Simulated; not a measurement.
# Na2W2O5, r2SCAN: a self-consistent calculation at fixed positions

Program: an electronic-structure code (development build), plane waves with its own PAW datasets. The cell is a crystal's, with a point defect. It was generated, and needn't be a real material.

## Input

Lengths are in Å, energies in eV and positions fractional. Keys for the starting density, mixing and convergence are left out.

```yaml
crystal:
  lattice:
    - [7.693189, -0.139022, -0.046939]
    - [-0.069511, 3.62937, -0.06906]
    - [-0.02347, -0.06906, 3.722329]
  atoms:
    - { symbol: Na, position: [0.000126, 0.002606, 0.00549] }
    - { symbol: Na, position: [0.49915, 0.992643, 0.014343] }
    - { symbol: W, position: [0.254353, 0.504855, 0.504588] }
    - { symbol: W, position: [0.746916, 0.501622, 0.492082] }
    - { symbol: O, position: [0.246993, 0.510014, 0.997928] }
    - { symbol: O, position: [0.743595, 0.507885, 0.001366] }
    - { symbol: O, position: [0.496983, 0.498559, 0.508013] }
    - { symbol: O, position: [0.247905, 0.002385, 0.504775] }
    - { symbol: O, position: [0.742111, 0.002663, 0.508681] }
kpoints:
  mp_grid: { grid: [3, 5, 5], shift: [0.0, 0.0, 0.5] }
magnetization:
  spin_polarized: false
scf:
  occupations: { method: fermi_dirac, width: 0.0148 }
  lower_state_search: "off"
hamiltonian:
  pseudopotentials: { kind: paw }
  xc: r2scan
basis:
  ecutwfc: 500
```

## Result

- Free energy: -26616.7613 eV per cell, -2957.4179 eV per atom (its zero depends on the PAW datasets)
- Energy extrapolated to zero smearing: -26616.7589 eV per cell
- Valence electrons: 76
- k-points at the start of the run: 38
- Spin: not polarised

Electrons near each atom are the smooth valence density's integral over a sphere (radii in Å: Na 1.40, W 1.40, O 0.95). The spheres may overlap, only waves up to 11 Å⁻¹ are summed, and the values aren't ionic charges.

| Atom | Electrons |
|---|---|
| Na 1 | 8.33 |
| Na 2 | 8.34 |
| W 3 | 14.07 |
| W 4 | 13.99 |
| O 5 | 5.95 |
| O 6 | 5.95 |
| O 7 | 5.90 |
| O 8 | 6.02 |
| O 9 | 6.01 |

Long-wave Fourier components of the smooth valence density, as its integral over the cell times exp(-iG·r), in electrons:

| h k l | d, Å | Re | Im |
|---|---|---|---|
| 1 0 0 | 7.689 | -6.55 | -0.17 |
| 2 0 0 | 3.844 | -18.5 | -0.82 |
| 0 0 1 | 3.720 | -8.45 | -0.39 |
| 0 1 0 | 3.626 | -8.17 | 0.93 |
| 1 0 -1 | 3.366 | 4.51 | -0.09 |
| 1 0 1 | 3.331 | 5.73 | 0.19 |
| 1 -1 0 | 3.328 | 4.72 | 0.42 |
| 1 1 0 | 3.233 | 5.10 | -0.38 |
| 2 0 -1 | 2.692 | 21.0 | 0.62 |
| 2 -1 0 | 2.688 | 21.0 | 0.19 |
| 2 0 1 | 2.655 | 20.7 | -1.00 |
| 0 1 -1 | 2.647 | 12.7 | 1.09 |
| 2 1 0 | 2.590 | 20.3 | -0.66 |
| 3 0 0 | 2.563 | -2.23 | -0.24 |

This state isn't known to be the ground state.
